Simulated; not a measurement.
# Cl6K2Ti, a composed functional: a self-consistent calculation at fixed positions

Program: an electronic-structure code (development build), plane waves with its own PAW datasets. The cell matches entry 1534275 of the Crystallography Open Database, at 1.025 times its volume per atom.

## Input

Lengths are in Å, energies in eV and positions fractional. Keys for the starting density, mixing and convergence are left out.

```yaml
crystal:
  lattice:
    - [0.0, 4.93663051, 4.93663051]
    - [4.93663051, 0.0, 4.93663051]
    - [4.93663051, 4.93663051, 0.0]
  atoms:
    - { symbol: Cl, position: [0.76, 0.24, 0.24] }
    - { symbol: Cl, position: [0.24, 0.76, 0.24] }
    - { symbol: Cl, position: [0.24, 0.76, 0.76] }
    - { symbol: Cl, position: [0.76, 0.24, 0.76] }
    - { symbol: Cl, position: [0.24, 0.24, 0.76] }
    - { symbol: Cl, position: [0.76, 0.76, 0.24] }
    - { symbol: K, position: [0.25, 0.25, 0.25] }
    - { symbol: K, position: [0.75, 0.75, 0.75] }
    - { symbol: Ti, position: [0.0, 0.0, 0.0] }
kpoints:
  mp_grid: { grid: [3, 3, 3], shift: [0.0, 0.0, 0.0] }
magnetization:
  spin_polarized: false
scf:
  occupations: { method: cold, width: 0.0252 }
  lower_state_search: "off"
hamiltonian:
  pseudopotentials: { kind: paw }
  xc: { exchange: b88, correlation: lyp }
basis:
  ecutwfc: 420
```

## Result

- Free energy: -12116.9599 eV per cell, -1346.3289 eV per atom (its zero depends on the PAW datasets)
- Energy extrapolated to zero smearing: -12116.9599 eV per cell
- Valence electrons: 72
- k-points at the start of the run: 4
- Spin: not polarised

Electrons near each atom are the smooth valence density's integral over a sphere (radii in Å: Cl 1.28, K 1.40, Ti 1.40). The spheres may overlap, only waves up to 11 Å⁻¹ are summed, and the values aren't ionic charges.

| Atom | Electrons |
|---|---|
| Cl 1 | 6.23 |
| Cl 2 | 6.23 |
| Cl 3 | 6.23 |
| Cl 4 | 6.23 |
| Cl 5 | 6.23 |
| Cl 6 | 6.23 |
| K 7 | 7.78 |
| K 8 | 7.78 |
| Ti 9 | 10.97 |

Long-wave Fourier components of the smooth valence density, as its integral over the cell times exp(-iG·r), in electrons:

| h k l | d, Å | Re | Im |
|---|---|---|---|
| 0 0 1 | 5.700 | 12.2 | 0.00 |
| 0 1 0 | 5.700 | 12.2 | 0.00 |
| 1 0 0 | 5.700 | 12.2 | 0.00 |
| 1 1 1 | 5.700 | 12.2 | 0.00 |
| 0 1 1 | 4.937 | 6.76 | 0.00 |
| 1 0 1 | 4.937 | 6.76 | 0.00 |
| 1 1 0 | 4.937 | 6.76 | 0.00 |
| 1 2 1 | 3.491 | 10.9 | 0.00 |
| 2 1 1 | 3.491 | 10.9 | 0.00 |
| 0 1 -1 | 3.491 | 10.9 | 0.00 |
| 1 0 -1 | 3.491 | 10.9 | 0.00 |
| 1 1 2 | 3.491 | 10.9 | 0.00 |
| 1 -1 0 | 3.491 | 10.9 | 0.00 |
| 0 1 2 | 2.977 | 6.63 | 0.00 |

This state isn't known to be the ground state.
